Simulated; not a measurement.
# K4Ge4Na2Bi2, PBEsol with spin-orbit coupling: a self-consistent calculation at fixed positions

Program: an electronic-structure code (development build), plane waves with its own PAW datasets. The cell is a known structure type with other elements put in, at an estimated volume. It was generated, and needn't be a real material.

## Input

Lengths are in Å, energies in eV and positions fractional. Keys for the starting density, mixing and convergence are left out.

```yaml
crystal:
  lattice:
    - [0.0, 0.0, 6.683698]
    - [6.705484, 0.0, 0.0]
    - [3.352742, 7.511433, -3.341849]
  atoms:
    - { symbol: K, position: [0.82266, 0.41528, 0.64532] }
    - { symbol: K, position: [0.17734, 0.58472, 0.35468] }
    - { symbol: K, position: [0.67734, 0.0606, 0.35468] }
    - { symbol: K, position: [0.32266, 0.9394, 0.64532] }
    - { symbol: Ge, position: [0.59868, 0.6155, 0.19736] }
    - { symbol: Ge, position: [0.40132, 0.3845, 0.80264] }
    - { symbol: Ge, position: [0.90132, 0.81286, 0.80264] }
    - { symbol: Ge, position: [0.09868, 0.18714, 0.19736] }
    - { symbol: Na, position: [0.25, 0.0, 0.0] }
    - { symbol: Na, position: [0.75, 0.0, 0.0] }
    - { symbol: Bi, position: [0.75, 0.5, 0.0] }
    - { symbol: Bi, position: [0.25, 0.5, 0.0] }
kpoints:
  mp_grid: { grid: [3, 3, 3], shift: [0.0, 0.0, 0.0] }
magnetization:
  noncollinear: true
  spin_orbit: true
scf:
  occupations: { method: fermi_dirac, width: 0.0313 }
hamiltonian:
  pseudopotentials: { kind: paw_fr }
  xc: pbesol
basis:
  ecutwfc: 420
```

## Result

- Free energy: -50595.2956 eV per cell, -4216.2746 eV per atom (its zero depends on the PAW datasets)
- Energy extrapolated to zero smearing: -50595.2867 eV per cell
- Valence electrons: 140
- k-points at the start of the run: 27 (the crystal's symmetry wasn't imposed)
- Spin: spinor wavefunctions, with every site's spin moment under 0.01 μB

Electrons near each atom are the smooth valence density's integral over a sphere (radii in Å: K 1.40, Ge 1.40, Na 1.40, Bi 1.40). The spheres may overlap, only waves up to 11 Å⁻¹ are summed, and the values aren't ionic charges.

| Atom | Electrons |
|---|---|
| K 1 | 7.84 |
| K 2 | 7.84 |
| K 3 | 7.84 |
| K 4 | 7.84 |
| Ge 5 | 12.97 |
| Ge 6 | 12.97 |
| Ge 7 | 12.97 |
| Ge 8 | 12.97 |
| Na 9 | 8.39 |
| Na 10 | 8.39 |
| Bi 11 | 13.12 |
| Bi 12 | 13.12 |

Long-wave Fourier components of the smooth valence density, as its integral over the cell times exp(-iG·r), in electrons:

| h k l | d, Å | Re | Im |
|---|---|---|---|
| 0 0 1 | 7.511 | 41.1 | 0.00 |
| 0 1 0 | 6.123 | -17.1 | 0.00 |
| 0 1 1 | 6.123 | -17.1 | 0.00 |
| 0 1 2 | 4.012 | -4.26 | 0.00 |
| 0 1 -1 | 4.012 | -4.26 | 0.00 |
| 1 1 1 | 4.005 | -21.8 | 0.00 |
| 1 1 -1 | 4.005 | 21.8 | 0.00 |
| 1 -1 0 | 4.005 | 21.8 | 0.00 |
| 1 -1 -2 | 4.005 | -21.8 | 0.00 |
| 0 0 2 | 3.756 | -6.61 | 0.00 |
| 0 2 1 | 3.353 | -27.2 | 0.00 |
| 2 0 -1 | 3.342 | 32.2 | 0.00 |
| 0 2 0 | 3.062 | 30.5 | 0.00 |
| 0 2 2 | 3.062 | 30.5 | 0.00 |

This state isn't known to be the ground state.
